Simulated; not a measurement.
# K2Zn2As2, PBE: a self-consistent calculation at fixed positions

Program: an electronic-structure code (development build), plane waves with its own PAW datasets. The cell is a slab in vacuum. It was generated, and needn't be a real material.

## Input

Lengths are in Å, energies in eV and positions fractional. Keys for the starting density, mixing and convergence are left out.

```yaml
crystal:
  lattice:
    - [10.470978, 0.0, 0.0]
    - [0.133509, 4.370378, 0.0]
    - [0.0, 0.0, 15.011397]
  atoms:
    - { symbol: K, position: [0.011343, 0.601046, 0.214755] }
    - { symbol: K, position: [0.511647, 0.53931, 0.215552] }
    - { symbol: Zn, position: [0.751672, 0.098733, 0.107066] }
    - { symbol: Zn, position: [0.244688, 0.514667, 0.034283] }
    - { symbol: As, position: [0.257812, 0.011458, 0.123753] }
    - { symbol: As, position: [0.751684, 0.593403, 0.048767] }
kpoints:
  mp_grid: { grid: [2, 4, 1], shift: [0.0, 0.5, 0.0] }
magnetization:
  spin_polarized: false
scf:
  occupations: { method: fermi_dirac }
  lower_state_search: "off"
hamiltonian:
  pseudopotentials: { kind: paw }
  xc: pbe
basis:
  ecutwfc: 420
```

## Result

- Free energy: -19425.3130 eV per cell, -3237.5522 eV per atom (its zero depends on the PAW datasets)
- Energy extrapolated to zero smearing: -19425.2945 eV per cell
- Valence electrons: 72
- k-points at the start of the run: 4
- Spin: not polarised

Electrons near each atom are the smooth valence density's integral over a sphere (radii in Å: K 1.40, Zn 1.40, As 1.40). The spheres may overlap, only waves up to 11 Å⁻¹ are summed, and the values aren't ionic charges.

| Atom | Electrons |
|---|---|
| K 1 | 7.81 |
| K 2 | 7.80 |
| Zn 3 | 11.23 |
| Zn 4 | 10.95 |
| As 5 | 13.88 |
| As 6 | 13.95 |

Long-wave Fourier components of the smooth valence density, as its integral over the cell times exp(-iG·r), in electrons:

| h k l | d, Å | Re | Im |
|---|---|---|---|
| 0 0 1 | 15.011 | 49.5 | -41.5 |
| 1 0 0 | 10.466 | -0.05 | 0.06 |
| 1 0 1 | 8.585 | -0.99 | 1.62 |
| 1 0 -1 | 8.585 | 1.26 | 1.03 |
| 0 0 2 | 7.506 | 10.1 | -44.8 |
| 1 0 2 | 6.099 | 0.73 | 3.77 |
| 1 0 -2 | 6.099 | 0.22 | 3.28 |
| 2 0 0 | 5.233 | -32.9 | -0.94 |
| 0 0 3 | 5.004 | -6.20 | -24.2 |
| 2 0 1 | 4.941 | -37.1 | 8.51 |
| 2 0 -1 | 4.941 | -35.2 | -8.07 |
| 1 0 3 | 4.514 | 4.48 | 3.69 |
| 1 0 -3 | 4.514 | -3.23 | 3.73 |
| 0 1 0 | 4.370 | -11.1 | 6.55 |

This state isn't known to be the ground state.
